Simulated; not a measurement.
# Ta, a composed functional: a self-consistent calculation at fixed positions

Program: an electronic-structure code (development build), plane waves with its own PAW datasets. The system is an isolated atom, molecule or cluster in a periodic box.

## Input

Lengths are in Å, energies in eV and positions fractional. Keys for the starting density, mixing and convergence are left out.

```yaml
crystal:
  lattice:
    - [7.549899, 0.0, 0.0]
    - [0.0, 7.514546, 0.0]
    - [0.0, 0.0, 7.560597]
  atoms:
    - { symbol: Ta, position: [0.5, 0.5, 0.5], spin: 3.0 }
kpoints:
  mp_grid: { grid: [1, 1, 1], shift: [0.0, 0.0, 0.0] }
magnetization:
  spin_polarized: true
scf:
  occupations: { method: fermi_dirac, width: 0.0144 }
hamiltonian:
  pseudopotentials: { kind: paw }
  xc: { exchange: r2scan, correlation: pbe }
basis:
  ecutwfc: 500
```

## Result

- Free energy: -9933.9829 eV per cell, -9933.9829 eV per atom (its zero depends on the PAW datasets)
- Energy extrapolated to zero smearing: -9933.9829 eV per cell
- Valence electrons: 13
- k-points at the start of the run: 1 (the crystal's symmetry wasn't imposed)
- Spin: collinear
- Total spin moment of the cell: about 3.0 μB

Electrons near each atom are the smooth valence density's integral over a sphere (radii in Å: Ta 1.40). The spheres may overlap, only waves up to 11 Å⁻¹ are summed, and the values aren't ionic charges. The spin moments are the program's own, from other spheres that don't overlap.

| Atom | Electrons | Spin moment, μB |
|---|---|---|
| Ta 1 | 10.72 | 3.03 |

Long-wave Fourier components of the smooth valence density, as its integral over the cell times exp(-iG·r), in electrons:

| h k l | d, Å | Re | Im |
|---|---|---|---|
| 0 0 1 | 7.561 | -11.3 | 0.00 |
| 1 0 0 | 7.550 | -11.3 | 0.00 |
| 0 1 0 | 7.514 | -11.3 | 0.00 |
| 1 0 1 | 5.342 | 10.0 | 0.00 |
| 1 0 -1 | 5.342 | 10.0 | 0.00 |
| 0 1 1 | 5.330 | 10.0 | 0.00 |
| 0 1 -1 | 5.330 | 10.0 | 0.00 |
| 1 1 0 | 5.326 | 9.99 | 0.00 |
| 1 -1 0 | 5.326 | 10.0 | 0.00 |
| 1 1 1 | 4.354 | -8.94 | 0.00 |
| 1 1 -1 | 4.354 | -8.99 | 0.00 |
| 1 -1 1 | 4.354 | -8.93 | 0.00 |
| 1 -1 -1 | 4.354 | -8.93 | 0.00 |
| 0 0 2 | 3.780 | 8.17 | 0.00 |

This state isn't known to be the ground state.
